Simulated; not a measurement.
# C2O6Cu4, r2SCAN: a self-consistent calculation at fixed positions

Program: an electronic-structure code (development build), plane waves with its own PAW datasets. The cell is a known structure type with other elements put in, at an estimated volume. It was generated, and needn't be a real material.

## Input

Lengths are in Å, energies in eV and positions fractional. Keys for the starting density, mixing and convergence are left out.

```yaml
crystal:
  lattice:
    - [2.23795437, 3.8762489, 0.0]
    - [-2.23795437, 3.8762489, 0.0]
    - [0.0, 0.0, 5.14737516]
  atoms:
    - { symbol: C, position: [0.0, 0.0, 0.25] }
    - { symbol: C, position: [0.0, 0.0, 0.75] }
    - { symbol: O, position: [0.2911, 0.7089, 0.25] }
    - { symbol: O, position: [0.2911, 0.0, 0.75] }
    - { symbol: O, position: [0.0, 0.2911, 0.25] }
    - { symbol: O, position: [0.7089, 0.2911, 0.75] }
    - { symbol: O, position: [0.7089, 0.0, 0.25] }
    - { symbol: O, position: [0.0, 0.7089, 0.75] }
    - { symbol: Cu, position: [0.3333, 0.3334, 0.0] }
    - { symbol: Cu, position: [0.6666, 0.6667, 0.5] }
    - { symbol: Cu, position: [0.6667, 0.6666, 0.0] }
    - { symbol: Cu, position: [0.3334, 0.3333, 0.5] }
kpoints:
  mp_grid: { grid: [5, 5, 4], shift: [0.0, 0.0, 0.5] }
magnetization:
  spin_polarized: false
scf:
  occupations: { method: fermi_dirac }
  lower_state_search: "off"
hamiltonian:
  pseudopotentials: { kind: paw }
  xc: r2scan
basis:
  ecutwfc: 500
```

## Result

- Free energy: -30429.1589 eV per cell, -2535.7632 eV per atom (its zero depends on the PAW datasets)
- Energy extrapolated to zero smearing: -30429.1430 eV per cell
- Valence electrons: 120
- k-points at the start of the run: 30
- Spin: not polarised

Electrons near each atom are the smooth valence density's integral over a sphere (radii in Å: C 1.06, O 0.95, Cu 1.40). The spheres may overlap, only waves up to 11 Å⁻¹ are summed, and the values aren't ionic charges.

| Atom | Electrons |
|---|---|
| C 1 | 5.87 |
| C 2 | 5.87 |
| O 3 | 6.11 |
| O 4 | 6.11 |
| O 5 | 6.11 |
| O 6 | 6.11 |
| O 7 | 6.11 |
| O 8 | 6.11 |
| Cu 9 | 19.31 |
| Cu 10 | 19.31 |
| Cu 11 | 19.31 |
| Cu 12 | 19.31 |

Long-wave Fourier components of the smooth valence density, as its integral over the cell times exp(-iG·r), in electrons:

| h k l | d, Å | Re | Im |
|---|---|---|---|
| 0 1 0 | 3.876 | -22.0 | 0.00 |
| 1 0 0 | 3.876 | -22.0 | 0.00 |
| 1 1 0 | 3.876 | -22.0 | 0.00 |
| 0 0 2 | 2.574 | 27.2 | 0.00 |
| 1 -1 0 | 2.238 | 43.2 | 0.00 |
| 1 2 0 | 2.238 | 43.2 | 0.00 |
| 2 1 0 | 2.238 | 43.2 | 0.00 |
| 0 1 2 | 2.144 | -30.1 | 0.00 |
| 0 1 -2 | 2.144 | -30.1 | 0.00 |
| 1 0 2 | 2.144 | -30.1 | 0.00 |
| 1 0 -2 | 2.144 | -30.1 | 0.00 |
| 1 1 2 | 2.144 | -30.1 | 0.00 |
| 1 1 -2 | 2.144 | -30.1 | 0.00 |
| 1 -1 1 | 2.052 | 15.3 | 0.00 |

This state isn't known to be the ground state.
